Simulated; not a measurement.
# Ga4Cl4Te4, a composed functional: a self-consistent calculation at fixed positions

Program: an electronic-structure code (development build), plane waves with its own PAW datasets. The cell is strained, with displaced atoms. It was generated, and needn't be a real material.

## Input

Lengths are in Å, energies in eV and positions fractional. Keys for the starting density, mixing and convergence are left out.

```yaml
crystal:
  lattice:
    - [5.958093, 0.016008, -0.016485]
    - [0.039571, 14.707252, -0.05129]
    - [-0.011499, -0.014473, 4.14029]
  atoms:
    - { symbol: Ga, position: [0.044926, 0.303085, 0.036657] }
    - { symbol: Ga, position: [0.973768, 0.683789, 0.971367] }
    - { symbol: Ga, position: [0.521222, 0.188405, 0.516173] }
    - { symbol: Ga, position: [0.535241, 0.831596, 0.50173] }
    - { symbol: Cl, position: [0.238709, 0.442084, 0.953741] }
    - { symbol: Cl, position: [0.711654, 0.568538, 0.062415] }
    - { symbol: Cl, position: [0.790396, 0.074474, 0.457534] }
    - { symbol: Cl, position: [0.2728, 0.943512, 0.563687] }
    - { symbol: Te, position: [0.222012, 0.157641, 0.017798] }
    - { symbol: Te, position: [0.78931, 0.840891, 0.918286] }
    - { symbol: Te, position: [0.746402, 0.332052, 0.487988] }
    - { symbol: Te, position: [0.231234, 0.644389, 0.486982] }
kpoints:
  mp_grid: { grid: [3, 2, 4], shift: [0.0, 0.0, 0.0] }
magnetization:
  spin_polarized: false
scf:
  occupations: { method: fermi_dirac, width: 0.0169 }
  lower_state_search: "off"
hamiltonian:
  pseudopotentials: { kind: paw }
  xc: { exchange: rpw86, correlation: lda }
basis:
  ecutwfc: 420
```

## Result

- Free energy: -48215.8280 eV per cell, -4017.9857 eV per atom (its zero depends on the PAW datasets)
- Energy extrapolated to zero smearing: -48215.8280 eV per cell
- Valence electrons: 144
- k-points at the start of the run: 14
- Spin: not polarised

Electrons near each atom are the smooth valence density's integral over a sphere (radii in Å: Ga 1.40, Cl 1.28, Te 1.40). The spheres may overlap, only waves up to 11 Å⁻¹ are summed, and the values aren't ionic charges.

| Atom | Electrons |
|---|---|
| Ga 1 | 12.11 |
| Ga 2 | 12.08 |
| Ga 3 | 12.02 |
| Ga 4 | 12.09 |
| Cl 5 | 6.17 |
| Cl 6 | 6.20 |
| Cl 7 | 6.21 |
| Cl 8 | 6.21 |
| Te 9 | 14.18 |
| Te 10 | 14.27 |
| Te 11 | 14.16 |
| Te 12 | 14.09 |

Long-wave Fourier components of the smooth valence density, as its integral over the cell times exp(-iG·r), in electrons:

| h k l | d, Å | Re | Im |
|---|---|---|---|
| 0 1 0 | 14.707 | 1.27 | -2.55 |
| 0 2 0 | 7.353 | -37.2 | -2.91 |
| 1 0 0 | 5.958 | 6.43 | 2.38 |
| 1 1 0 | 5.532 | -19.2 | 4.67 |
| 1 -1 0 | 5.512 | -8.96 | 1.98 |
| 0 3 0 | 4.902 | -2.60 | 11.4 |
| 1 2 0 | 4.641 | -32.5 | -10.3 |
| 1 -2 0 | 4.617 | 22.7 | -1.83 |
| 0 0 1 | 4.140 | -1.91 | 3.43 |
| 0 1 -1 | 3.993 | 0.55 | -3.93 |
| 0 1 1 | 3.978 | -17.1 | 5.73 |
| 1 3 0 | 3.796 | 35.2 | -7.65 |
| 1 -3 0 | 3.776 | 30.4 | 0.36 |
| 0 4 0 | 3.677 | -33.0 | -3.11 |

This state isn't known to be the ground state.
